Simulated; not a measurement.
# Si4Se8, PBE: a self-consistent calculation at fixed positions

Program: an electronic-structure code (development build), plane waves with its own PAW datasets. The cell is a known structure type with other elements put in, then strained and with its atoms displaced. It was generated, and needn't be a real material.

## Input

Lengths are in Å, energies in eV and positions fractional. Keys for the starting density, mixing and convergence are left out.

```yaml
crystal:
  lattice:
    - [6.239142, 0.024791, 0.06715]
    - [0.024791, 6.294792, -0.177057]
    - [0.06715, -0.177057, 6.142535]
  atoms:
    - { symbol: Si, position: [0.996754, 0.012625, 0.0001] }
    - { symbol: Si, position: [0.50923, 0.999709, 0.496122] }
    - { symbol: Si, position: [0.48872, 0.494311, 0.024318] }
    - { symbol: Si, position: [0.010731, 0.493316, 0.501701] }
    - { symbol: Se, position: [0.387871, 0.40059, 0.349724] }
    - { symbol: Se, position: [0.116981, 0.617737, 0.868631] }
    - { symbol: Se, position: [0.874175, 0.132692, 0.60916] }
    - { symbol: Se, position: [0.629716, 0.867092, 0.099643] }
    - { symbol: Se, position: [0.602165, 0.593286, 0.619491] }
    - { symbol: Se, position: [0.892958, 0.374331, 0.117325] }
    - { symbol: Se, position: [0.109809, 0.874599, 0.393957] }
    - { symbol: Se, position: [0.378862, 0.094478, 0.887885] }
kpoints:
  mp_grid: { grid: [3, 3, 3], shift: [0.0, 0.5, 0.0] }
magnetization:
  spin_polarized: false
scf:
  occupations: { method: fermi_dirac }
  lower_state_search: "off"
hamiltonian:
  pseudopotentials: { kind: paw }
  xc: pbe
basis:
  ecutwfc: 420
```

## Result

- Free energy: -46293.4859 eV per cell, -3857.7905 eV per atom (its zero depends on the PAW datasets)
- Energy extrapolated to zero smearing: -46293.3796 eV per cell
- Valence electrons: 144
- k-points at the start of the run: 14
- Spin: not polarised

Electrons near each atom are the smooth valence density's integral over a sphere (radii in Å: Si 1.40, Se 1.40). The spheres may overlap, only waves up to 11 Å⁻¹ are summed, and the values aren't ionic charges.

| Atom | Electrons |
|---|---|
| Si 1 | 3.22 |
| Si 2 | 3.08 |
| Si 3 | 3.39 |
| Si 4 | 3.29 |
| Se 5 | 15.21 |
| Se 6 | 15.03 |
| Se 7 | 15.03 |
| Se 8 | 15.04 |
| Se 9 | 14.97 |
| Se 10 | 15.05 |
| Se 11 | 14.97 |
| Se 12 | 15.02 |

Long-wave Fourier components of the smooth valence density, as its integral over the cell times exp(-iG·r), in electrons:

| h k l | d, Å | Re | Im |
|---|---|---|---|
| 0 1 0 | 6.287 | -3.03 | 0.77 |
| 1 0 0 | 6.238 | 0.39 | 0.05 |
| 0 0 1 | 6.134 | 1.65 | -0.29 |
| 0 1 -1 | 4.521 | 3.77 | -1.64 |
| 1 1 0 | 4.448 | 4.97 | -1.07 |
| 1 0 1 | 4.423 | -1.69 | -0.31 |
| 1 -1 0 | 4.409 | -1.28 | 2.67 |
| 1 0 -1 | 4.326 | -2.00 | -0.83 |
| 0 1 1 | 4.270 | 0.52 | 2.78 |
| 1 -1 1 | 3.678 | -26.3 | -4.15 |
| 1 1 -1 | 3.644 | -40.3 | -1.42 |
| 1 1 1 | 3.559 | -34.9 | -1.71 |
| 1 -1 -1 | 3.489 | -29.8 | 7.50 |
| 0 2 0 | 3.143 | 15.2 | 1.20 |

This state isn't known to be the ground state.
